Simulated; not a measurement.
# Ba6Zn3N6, PBE: a self-consistent calculation at fixed positions

Program: an electronic-structure code (development build), plane waves with its own PAW datasets. The cell is a slab in vacuum. It was generated, and needn't be a real material.

## Input

Lengths are in Å, energies in eV and positions fractional. Keys for the starting density, mixing and convergence are left out.

```yaml
crystal:
  lattice:
    - [7.206912, 0.0, 0.0]
    - [-1.171157, -3.999297, 0.0]
    - [0.0, 0.0, 26.72370588]
  atoms:
    - { symbol: Ba, position: [0.746895, 0.368162, 0.33723191] }
    - { symbol: Ba, position: [0.95784, 0.476104, 0.48161578] }
    - { symbol: Ba, position: [0.173818, 0.517769, 0.63536206] }
    - { symbol: Ba, position: [0.326966, 0.662023, 0.29135795] }
    - { symbol: Ba, position: [0.526399, 0.743047, 0.43711498] }
    - { symbol: Ba, position: [0.721078, 0.812374, 0.59489215] }
    - { symbol: Zn, position: [0.151275, 0.084963, 0.38369488] }
    - { symbol: Zn, position: [0.367367, 0.145766, 0.53625956] }
    - { symbol: Zn, position: [0.564892, 0.258562, 0.69041761] }
    - { symbol: "N", position: [0.405272, 0.19071, 0.3665482] }
    - { symbol: "N", position: [0.59312, 0.283392, 0.51670134] }
    - { symbol: "N", position: [0.795321, 0.384181, 0.66504179] }
    - { symbol: "N", position: [0.901332, 0.958451, 0.410716] }
    - { symbol: "N", position: [0.097916, 0.027227, 0.5597117] }
    - { symbol: "N", position: [0.316207, 0.15283, 0.70864205] }
kpoints:
  mp_grid: { grid: [3, 5, 1], shift: [0.0, 0.5, 0.0] }
magnetization:
  spin_polarized: false
scf:
  occupations: { method: fermi_dirac }
hamiltonian:
  pseudopotentials: { kind: paw }
  xc: pbe
basis:
  ecutwfc: 420
```

## Result

- Free energy: -47958.2175 eV per cell, -3197.2145 eV per atom (its zero depends on the PAW datasets)
- Energy extrapolated to zero smearing: -47958.0436 eV per cell
- Valence electrons: 126
- k-points at the start of the run: 8
- Spin: not polarised

Electrons near each atom are the smooth valence density's integral over a sphere (radii in Å: Ba 1.40, Zn 1.40, N 1.02). The spheres may overlap, only waves up to 11 Å⁻¹ are summed, and the values aren't ionic charges.

| Atom | Electrons |
|---|---|
| Ba 1 | 7.44 |
| Ba 2 | 7.39 |
| Ba 3 | 7.37 |
| Ba 4 | 7.35 |
| Ba 5 | 7.41 |
| Ba 6 | 7.38 |
| Zn 7 | 11.94 |
| Zn 8 | 12.24 |
| Zn 9 | 12.24 |
| N 10 | 4.77 |
| N 11 | 4.86 |
| N 12 | 4.71 |
| N 13 | 4.69 |
| N 14 | 4.60 |
| N 15 | 4.52 |

Long-wave Fourier components of the smooth valence density, as its integral over the cell times exp(-iG·r), in electrons:

| h k l | d, Å | Re | Im |
|---|---|---|---|
| 0 0 1 | 26.724 | -86.9 | 1.18 |
| 0 0 2 | 13.362 | 12.2 | 0.60 |
| 0 0 3 | 8.908 | 26.4 | -4.52 |
| 1 0 0 | 6.916 | -13.4 | -7.33 |
| 1 0 1 | 6.696 | -0.92 | -2.66 |
| 1 0 -1 | 6.696 | 10.8 | 10.3 |
| 0 0 4 | 6.681 | -13.1 | 3.51 |
| 1 0 2 | 6.142 | 11.7 | 6.94 |
| 1 0 -2 | 6.142 | 2.81 | -5.24 |
| 1 0 3 | 5.463 | -1.36 | -0.82 |
| 1 0 -3 | 5.463 | -6.58 | 0.76 |
| 0 0 5 | 5.345 | -10.2 | 7.70 |
| 1 0 4 | 4.805 | -20.4 | -2.60 |
| 1 0 -4 | 4.805 | -3.34 | -0.74 |

This state isn't known to be the ground state.
